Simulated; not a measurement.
# Pr2As4Ag2, PBE: a self-consistent calculation at fixed positions

Program: an electronic-structure code (development build), plane waves with its own PAW datasets. The cell is a known structure type with other elements put in, then strained and with its atoms displaced. It was generated, and needn't be a real material.

## Input

Lengths are in Å, energies in eV and positions fractional. Keys for the starting density, mixing and convergence are left out.

```yaml
crystal:
  lattice:
    - [4.131903, 0.013988, -0.028014]
    - [0.013988, 3.960201, 0.183921]
    - [-0.071023, 0.46629, 9.955704]
  atoms:
    - { symbol: Pr, position: [0.253224, 0.255319, 0.238745] }
    - { symbol: Pr, position: [0.749879, 0.769843, 0.769629] }
    - { symbol: As, position: [0.732921, 0.25307, 0.000934] }
    - { symbol: As, position: [0.247352, 0.738114, 0.007571] }
    - { symbol: As, position: [0.742814, 0.759798, 0.337742] }
    - { symbol: As, position: [0.249413, 0.232229, 0.655969] }
    - { symbol: Ag, position: [0.743441, 0.264618, 0.505788] }
    - { symbol: Ag, position: [0.261639, 0.764459, 0.499397] }
kpoints:
  mp_grid: { grid: [4, 5, 2], shift: [0.5, 0.5, 0.5] }
magnetization:
  spin_polarized: false
scf:
  occupations: { method: fermi_dirac }
  lower_state_search: "off"
hamiltonian:
  pseudopotentials: { kind: paw }
  xc: pbe
basis:
  ecutwfc: 420
```

## Result

- Free energy: -48478.9920 eV per cell, -6059.8740 eV per atom (its zero depends on the PAW datasets)
- Energy extrapolated to zero smearing: -48478.5824 eV per cell
- Valence electrons: 124
- k-points at the start of the run: 20
- Spin: not polarised

Electrons near each atom are the smooth valence density's integral over a sphere (radii in Å: Pr 1.40, As 1.40, Ag 1.40). The spheres may overlap, only waves up to 11 Å⁻¹ are summed, and the values aren't ionic charges.

| Atom | Electrons |
|---|---|
| Pr 1 | 10.49 |
| Pr 2 | 10.47 |
| As 3 | 13.98 |
| As 4 | 13.99 |
| As 5 | 14.32 |
| As 6 | 14.38 |
| Ag 7 | 18.41 |
| Ag 8 | 18.41 |

Long-wave Fourier components of the smooth valence density, as its integral over the cell times exp(-iG·r), in electrons:

| h k l | d, Å | Re | Im |
|---|---|---|---|
| 0 0 1 | 9.923 | -20.9 | -0.55 |
| 0 0 2 | 4.961 | 28.9 | -1.87 |
| 1 0 0 | 4.131 | -3.49 | -0.06 |
| 0 1 0 | 3.947 | 1.66 | -0.04 |
| 1 0 -1 | 3.834 | -2.68 | 0.10 |
| 1 0 1 | 3.795 | 4.48 | 1.32 |
| 0 1 1 | 3.791 | 3.63 | 2.31 |
| 0 1 -1 | 3.556 | -8.08 | -0.90 |
| 0 0 3 | 3.308 | 11.8 | 1.18 |
| 0 1 2 | 3.239 | -24.0 | -0.75 |
| 1 0 -2 | 3.198 | 19.1 | -0.23 |
| 1 0 2 | 3.153 | -23.1 | -1.04 |
| 0 1 -2 | 2.958 | 18.1 | -0.50 |
| 1 1 0 | 2.865 | 13.8 | -0.90 |

This state isn't known to be the ground state.
